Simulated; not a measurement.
# I2O2Br2, PBE: a self-consistent calculation at fixed positions

Program: an electronic-structure code (development build), plane waves with its own PAW datasets. The cell is a known structure type with other elements put in, at an estimated volume. It was generated, and needn't be a real material.

## Input

Lengths are in Å, energies in eV and positions fractional. Keys for the starting density, mixing and convergence are left out.

```yaml
crystal:
  lattice:
    - [4.45199, 0.0, 0.0]
    - [0.0, 3.986152, 0.0]
    - [0.0, 0.0, 9.935898]
  atoms:
    - { symbol: I, position: [0.25, 0.25, 0.104] }
    - { symbol: I, position: [0.75, 0.75, 0.896] }
    - { symbol: O, position: [0.25, 0.75, 0.963] }
    - { symbol: O, position: [0.75, 0.25, 0.037] }
    - { symbol: Br, position: [0.25, 0.75, 0.328] }
    - { symbol: Br, position: [0.75, 0.25, 0.672] }
kpoints:
  mp_grid: { grid: [4, 5, 2], shift: [0.5, 0.0, 0.5] }
magnetization:
  spin_polarized: false
scf:
  occupations: { method: fermi_dirac }
  lower_state_search: "off"
hamiltonian:
  pseudopotentials: { kind: paw }
  xc: pbe
basis:
  ecutwfc: 420
```

## Result

- Free energy: -21719.6411 eV per cell, -3619.9402 eV per atom (its zero depends on the PAW datasets)
- Energy extrapolated to zero smearing: -21719.5598 eV per cell
- Valence electrons: 60
- k-points at the start of the run: 6
- Spin: not polarised

Electrons near each atom are the smooth valence density's integral over a sphere (radii in Å: I 1.40, O 0.95, Br 1.40). The spheres may overlap, only waves up to 11 Å⁻¹ are summed, and the values aren't ionic charges.

| Atom | Electrons |
|---|---|
| I 1 | 14.81 |
| I 2 | 14.81 |
| O 3 | 5.46 |
| O 4 | 5.46 |
| Br 5 | 5.91 |
| Br 6 | 5.91 |

Long-wave Fourier components of the smooth valence density, as its integral over the cell times exp(-iG·r), in electrons:

| h k l | d, Å | Re | Im |
|---|---|---|---|
| 0 0 1 | 9.936 | 30.5 | 0.00 |
| 0 0 2 | 4.968 | 10.9 | 0.00 |
| 1 0 1 | 4.063 | -20.1 | 0.00 |
| 1 0 -1 | 4.063 | 20.1 | 0.00 |
| 0 1 1 | 3.700 | -9.44 | 0.00 |
| 0 1 -1 | 3.700 | 9.44 | 0.00 |
| 1 0 2 | 3.316 | -11.2 | 0.00 |
| 1 0 -2 | 3.316 | 11.2 | 0.00 |
| 0 0 3 | 3.312 | 5.71 | 0.00 |
| 0 1 2 | 3.109 | -28.8 | 0.00 |
| 0 1 -2 | 3.109 | 28.8 | 0.00 |
| 1 1 0 | 2.970 | -5.61 | 0.00 |
| 1 -1 0 | 2.970 | 5.61 | 0.00 |
| 1 1 1 | 2.845 | -9.24 | 0.00 |

This state isn't known to be the ground state.
